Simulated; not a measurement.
# NOH2, r2SCAN: a self-consistent calculation at fixed positions

Program: an electronic-structure code (development build), plane waves with its own PAW datasets. The system is an isolated atom, molecule or cluster in a periodic box.

## Input

Lengths are in Å, energies in eV and positions fractional. Keys for the starting density, mixing and convergence are left out.

```yaml
crystal:
  lattice:
    - [9.282542, 0.0, 0.0]
    - [0.0, 10.394387, 0.0]
    - [0.0, 0.0, 9.827361]
  atoms:
    - { symbol: "N", position: [0.544129351, 0.550434526, 0.522147404] }
    - { symbol: O, position: [0.540515477, 0.415909654, 0.526633188], spin: 1.0 }
    - { symbol: H, position: [0.545561909, 0.584090346, 0.424961477] }
    - { symbol: H, position: [0.454438091, 0.577398525, 0.575038523] }
kpoints:
  mp_grid: { grid: [1, 1, 1], shift: [0.0, 0.0, 0.0] }
magnetization:
  spin_polarized: true
scf:
  occupations: { method: gaussian, width: 0.1595 }
hamiltonian:
  pseudopotentials: { kind: paw }
  xc: r2scan
basis:
  ecutwfc: 500
```

## Result

- Free energy: -982.1557 eV per cell, -245.5389 eV per atom (its zero depends on the PAW datasets)
- Energy extrapolated to zero smearing: -982.1557 eV per cell
- Valence electrons: 13
- k-points at the start of the run: 1
- Spin: collinear
- Total spin moment of the cell: about 1.0 μB

Electrons near each atom are the smooth valence density's integral over a sphere (radii in Å: N 1.02, O 0.95, H 0.66). The spheres may overlap, only waves up to 11 Å⁻¹ are summed, and the values aren't ionic charges. The spin moments are the program's own, from other spheres that don't overlap.

| Atom | Electrons | Spin moment, μB |
|---|---|---|
| N 1 | 5.45 | 0.09 |
| O 2 | 5.59 | 0.46 |
| H 3 | 0.96 | 0.01 |
| H 4 | 0.96 | 0.01 |

Long-wave Fourier components of the smooth valence density, as its integral over the cell times exp(-iG·r), in electrons:

| h k l | d, Å | Re | Im |
|---|---|---|---|
| 0 1 0 | 10.394 | -11.3 | -0.77 |
| 0 0 1 | 9.827 | -12.2 | 1.71 |
| 1 0 0 | 9.283 | -12.0 | 2.90 |
| 0 1 1 | 7.141 | 10.9 | -0.70 |
| 0 1 -1 | 7.141 | 10.3 | 2.27 |
| 1 1 0 | 6.924 | 10.7 | -1.77 |
| 1 -1 0 | 6.924 | 10.1 | -3.26 |
| 1 0 1 | 6.748 | 11.0 | -4.33 |
| 1 0 -1 | 6.748 | 11.5 | -1.16 |
| 1 1 1 | 5.660 | -10.1 | 3.12 |
| 1 1 -1 | 5.660 | -10.0 | 0.13 |
| 1 -1 1 | 5.660 | -8.98 | 4.40 |
| 1 -1 -1 | 5.660 | -9.98 | 1.88 |
| 0 2 0 | 5.197 | 6.93 | 0.99 |

This state isn't known to be the ground state.
